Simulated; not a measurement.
# O3SrZr, a composed functional: a self-consistent calculation at fixed positions

Program: an electronic-structure code (development build), plane waves with its own PAW datasets. The cell is a known structure type with other elements put in, then strained and with its atoms displaced. It was generated, and needn't be a real material.

## Input

Lengths are in Å, energies in eV and positions fractional. Keys for the starting density, mixing and convergence are left out.

```yaml
crystal:
  lattice:
    - [4.057463, -0.021211, -0.01224]
    - [-0.021211, 4.12316, 0.004317]
    - [-0.01224, 0.004317, 4.09915]
  atoms:
    - { symbol: O, position: [0.016712, 0.51839, 0.488342] }
    - { symbol: O, position: [0.510756, 0.99788, 0.482885] }
    - { symbol: O, position: [0.489972, 0.56203, 0.984022] }
    - { symbol: Sr, position: [0.986297, 0.027986, 0.956216] }
    - { symbol: Zr, position: [0.484957, 0.48795, 0.474538] }
kpoints:
  mp_grid: { grid: [5, 5, 5], shift: [0.0, 0.0, 0.5] }
magnetization:
  spin_polarized: false
scf:
  occupations: { method: fermi_dirac, width: 0.1391 }
  lower_state_search: "off"
hamiltonian:
  pseudopotentials: { kind: paw }
  xc: { exchange: { rpw86: 0.44, pbe: 0.56 }, correlation: lda }
basis:
  ecutwfc: 420
```

## Result

- Free energy: -9591.9065 eV per cell, -1918.3813 eV per atom (its zero depends on the PAW datasets)
- Energy extrapolated to zero smearing: -9591.9065 eV per cell
- Valence electrons: 40
- k-points at the start of the run: 63
- Spin: not polarised

Electrons near each atom are the smooth valence density's integral over a sphere (radii in Å: O 0.95, Sr 1.40, Zr 1.40). The spheres may overlap, only waves up to 11 Å⁻¹ are summed, and the values aren't ionic charges.

| Atom | Electrons |
|---|---|
| O 1 | 5.84 |
| O 2 | 5.81 |
| O 3 | 5.80 |
| Sr 4 | 8.00 |
| Zr 5 | 10.76 |

Long-wave Fourier components of the smooth valence density, as the integral over the cell of the density times exp(-iG·r), in electrons:

| h k l | d, Å | Re | Im |
|---|---|---|---|
| 0 1 0 | 4.123 | -6.53 | 1.03 |
| 0 0 1 | 4.099 | -7.00 | 0.03 |
| 1 0 0 | 4.057 | -6.86 | -0.73 |
| 0 1 1 | 2.910 | 5.69 | 2.37 |
| 1 -1 0 | 2.907 | 5.04 | 3.57 |
| 0 1 -1 | 2.904 | 5.64 | -0.70 |
| 1 0 -1 | 2.892 | 5.51 | -1.02 |
| 1 1 0 | 2.877 | 5.33 | 0.37 |
| 1 0 1 | 2.875 | 5.14 | 2.58 |
| 1 -1 -1 | 2.378 | 10.2 | 0.94 |
| 1 -1 1 | 2.365 | 9.38 | 3.33 |
| 1 1 -1 | 2.358 | 9.55 | -4.51 |
| 1 1 1 | 2.352 | 10.3 | -2.02 |
| 0 2 0 | 2.062 | 14.4 | -3.26 |

This state isn't known to be the ground state.
